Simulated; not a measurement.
# Ga8P8, r2SCAN: a self-consistent calculation at fixed positions

Program: an electronic-structure code (development build), plane waves with its own PAW datasets. The cell is strained, with displaced atoms. It was generated, and needn't be a real material.

## Input

Lengths are in Å, energies in eV and positions fractional. Keys for the starting density, mixing and convergence are left out.

```yaml
crystal:
  lattice:
    - [-2.76236, 5.421893, 2.751341]
    - [5.663645, 0.01263, 5.616349]
    - [2.519572, 5.166475, -2.483293]
  atoms:
    - { symbol: Ga, position: [0.008357, 0.973632, 0.97906] }
    - { symbol: Ga, position: [0.987663, 0.472904, 0.055246] }
    - { symbol: Ga, position: [0.55176, 0.52948, 0.48021] }
    - { symbol: Ga, position: [0.493636, 0.742463, 0.000488] }
    - { symbol: Ga, position: [0.515281, 0.981057, 0.456374] }
    - { symbol: Ga, position: [0.495575, 0.239902, 0.989799] }
    - { symbol: Ga, position: [0.003051, 0.234575, 0.521444] }
    - { symbol: Ga, position: [0.998228, 0.7672, 0.54448] }
    - { symbol: P, position: [0.178342, 0.232653, 0.118185] }
    - { symbol: P, position: [0.126835, 0.740739, 0.125977] }
    - { symbol: P, position: [0.626286, 0.738684, 0.630777] }
    - { symbol: P, position: [0.621447, 0.958291, 0.109514] }
    - { symbol: P, position: [0.608262, 0.243322, 0.629076] }
    - { symbol: P, position: [0.658109, 0.507991, 0.10883] }
    - { symbol: P, position: [0.110616, 0.520817, 0.625221] }
    - { symbol: P, position: [0.176129, 0.959704, 0.611444] }
kpoints:
  mp_grid: { grid: [3, 3, 3], shift: [0.5, 0.0, 0.0] }
magnetization:
  spin_polarized: false
scf:
  occupations: { method: fermi_dirac, width: 0.1441 }
  lower_state_search: "off"
hamiltonian:
  pseudopotentials: { kind: paw }
  xc: r2scan
basis:
  ecutwfc: 500
```

## Result

- Free energy: -36396.8352 eV per cell, -2274.8022 eV per atom (its zero depends on the PAW datasets)
- Energy extrapolated to zero smearing: -36396.8203 eV per cell
- Valence electrons: 144
- k-points at the start of the run: 14
- Spin: not polarised

Electrons near each atom are the smooth valence density's integral over a sphere (radii in Å: Ga 1.40, P 1.39). The spheres may overlap, only waves up to 11 Å⁻¹ are summed, and the values aren't ionic charges.

| Atom | Electrons |
|---|---|
| Ga 1 | 12.28 |
| Ga 2 | 12.31 |
| Ga 3 | 12.47 |
| Ga 4 | 12.66 |
| Ga 5 | 12.63 |
| Ga 6 | 12.63 |
| Ga 7 | 11.97 |
| Ga 8 | 12.65 |
| P 9 | 4.91 |
| P 10 | 4.67 |
| P 11 | 5.06 |
| P 12 | 5.04 |
| P 13 | 4.70 |
| P 14 | 4.89 |
| P 15 | 4.53 |
| P 16 | 5.13 |

Long-wave Fourier components of the smooth valence density, as its integral over the cell times exp(-iG·r), in electrons:

| h k l | d, Å | Re | Im |
|---|---|---|---|
| 0 1 0 | 7.976 | 2.57 | 6.66 |
| 1 0 0 | 6.280 | -0.87 | 3.03 |
| 0 0 1 | 5.888 | 0.77 | -0.89 |
| 1 0 1 | 5.285 | -0.78 | 0.92 |
| 1 -1 0 | 4.947 | 1.21 | -3.42 |
| 1 1 0 | 4.921 | -1.48 | -7.53 |
| 0 1 1 | 4.758 | -2.40 | 0.51 |
| 0 1 -1 | 4.717 | -0.09 | -6.61 |
| 1 1 1 | 4.413 | -5.81 | 11.6 |
| 1 -1 1 | 4.398 | 2.56 | 3.67 |
| 0 2 0 | 3.988 | -2.29 | 3.64 |
| 1 0 -1 | 3.712 | -2.11 | -8.59 |
| 1 -1 -1 | 3.377 | -4.51 | -6.58 |
| 1 -2 0 | 3.375 | 0.89 | -3.67 |

This state isn't known to be the ground state.
